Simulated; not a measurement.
# ZrH6Li2, CAM-B3LYP: a self-consistent calculation at fixed positions

Program: an electronic-structure code (development build), plane waves with its own PAW datasets. The cell is a known structure type with other elements put in, then strained and with its atoms displaced. It was generated, and needn't be a real material.

## Input

Lengths are in Å, energies in eV and positions fractional. Keys for the starting density, mixing and convergence are left out.

```yaml
crystal:
  lattice:
    - [2.232237, 3.850011, 0.010081]
    - [-2.235566, 3.851933, -0.058794]
    - [0.064509, -0.026341, 4.151733]
  atoms:
    - { symbol: Zr, position: [0.002582, 0.009599, 0.996359] }
    - { symbol: H, position: [0.697845, 0.310861, 0.241027] }
    - { symbol: H, position: [0.000812, 0.646209, 0.25002] }
    - { symbol: H, position: [0.339138, 0.999878, 0.259822] }
    - { symbol: H, position: [0.97756, 0.318466, 0.736584] }
    - { symbol: H, position: [0.294813, 0.706622, 0.758201] }
    - { symbol: H, position: [0.673235, 0.013591, 0.75614] }
    - { symbol: Li, position: [0.34243, 0.314681, 0.518762] }
    - { symbol: Li, position: [0.676801, 0.656357, 0.502404] }
kpoints:
  mp_grid: { grid: [3, 3, 3], shift: [0, 0, 0] }
magnetization:
  spin_polarized: false
scf:
  occupations: { method: fermi_dirac }
hamiltonian:
  pseudopotentials: { kind: paw }
  xc: cam_b3lyp
total_charge: -1
basis:
  ecutwfc: 420
```

## Result

The hybrid ran on the mesh above. Its free energy and density were then corrected to a 5×5×4 mesh, by adding the change that a BLYP run showed between the two meshes.

- Free energy: -4697.3690 eV per cell, -521.9299 eV per atom (its zero depends on the PAW datasets)
- Valence electrons: 25
- k-points at the start of the run: 14
- Spin: not polarised

Electrons near each atom are the smooth valence density's integral over a sphere (radii in Å: Zr 1.40, H 0.66, Li 1.40). The spheres may overlap, only waves up to 11 Å⁻¹ are summed, and the values aren't ionic charges.

| Atom | Electrons |
|---|---|
| Zr 1 | 10.57 |
| H 2 | 0.83 |
| H 3 | 0.74 |
| H 4 | 0.78 |
| H 5 | 0.81 |
| H 6 | 0.84 |
| H 7 | 0.79 |
| Li 8 | 3.28 |
| Li 9 | 3.32 |

Long-wave Fourier components of the smooth valence density, as its integral over the cell times exp(-iG·r), in electrons:

| h k l | d, Å | Re | Im |
|---|---|---|---|
| 0 0 1 | 4.150 | 3.45 | 0.45 |
| 0 1 0 | 3.865 | 5.74 | -0.79 |
| 1 0 0 | 3.863 | 5.69 | 0.16 |
| 1 1 0 | 3.851 | 5.42 | -0.78 |
| 0 1 -1 | 2.876 | 7.16 | -0.38 |
| 1 0 1 | 2.857 | 7.43 | -0.05 |
| 1 1 -1 | 2.841 | 7.69 | -0.58 |
| 1 1 1 | 2.805 | 7.22 | 0.15 |
| 1 0 -1 | 2.799 | 6.85 | -0.24 |
| 0 1 1 | 2.783 | 7.10 | 0.11 |
| 1 -1 0 | 2.233 | 4.71 | -0.35 |
| 1 2 0 | 2.226 | 5.47 | -0.24 |
| 2 1 0 | 2.225 | 5.65 | -0.51 |
| 0 0 2 | 2.075 | 2.99 | -0.24 |

This state isn't known to be the ground state.
